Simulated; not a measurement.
# PLa, HSE06: a self-consistent calculation at fixed positions

Program: an electronic-structure code (development build), plane waves with its own PAW datasets. The cell matches entry 9008659 of the Crystallography Open Database, at 1.049 times its volume per atom.

## Input

Lengths are in Å, energies in eV and positions fractional. Keys for the starting density, mixing and convergence are left out.

```yaml
crystal:
  lattice:
    - [0.0, 3.054514, 3.054514]
    - [3.054514, 0.0, 3.054514]
    - [3.054514, 3.054514, 0.0]
  atoms:
    - { symbol: P, position: [0.5, 0.5, 0.5] }
    - { symbol: La, position: [0.0, 0.0, 0.0] }
kpoints:
  mp_grid: { grid: [3, 3, 3], shift: [0, 0, 0] }
magnetization:
  spin_polarized: false
scf:
  occupations: { method: cold, width: 0.0578 }
hamiltonian:
  pseudopotentials: { kind: paw }
  xc: hse06
basis:
  ecutwfc: 420
```

## Result

The hybrid ran on the mesh above. Its free energy and density were then corrected to a 5×5×5 mesh, by adding the change that a PBE run showed between the two meshes.

- Free energy: -7014.1775 eV per cell, -3507.0888 eV per atom (its zero depends on the PAW datasets)
- Valence electrons: 16
- k-points at the start of the run: 4
- Spin: not polarised

Electrons near each atom are the smooth valence density's integral over a sphere (radii in Å: P 1.39, La 1.40). The spheres may overlap, only waves up to 11 Å⁻¹ are summed, and the values aren't ionic charges.

| Atom | Electrons |
|---|---|
| P 1 | 4.53 |
| La 2 | 8.08 |

Long-wave Fourier components of the smooth valence density, as its integral over the cell times exp(-iG·r), in electrons:

| h k l | d, Å | Re | Im |
|---|---|---|---|
| 0 0 1 | 3.527 | 2.51 | 0.00 |
| 0 1 0 | 3.527 | 2.51 | 0.00 |
| 1 0 0 | 3.527 | 2.51 | 0.00 |
| 1 1 1 | 3.527 | 2.51 | 0.00 |
| 0 1 1 | 3.054 | 6.00 | 0.00 |
| 1 0 1 | 3.054 | 6.00 | 0.00 |
| 1 1 0 | 3.054 | 6.00 | 0.00 |
| 0 1 -1 | 2.160 | 2.34 | 0.00 |
| 1 0 -1 | 2.160 | 2.34 | 0.00 |
| 1 1 2 | 2.160 | 2.34 | 0.00 |
| 1 -1 0 | 2.160 | 2.34 | 0.00 |
| 1 2 1 | 2.160 | 2.34 | 0.00 |
| 2 1 1 | 2.160 | 2.34 | 0.00 |
| 0 1 2 | 1.842 | 0.99 | 0.00 |

This state isn't known to be the ground state.
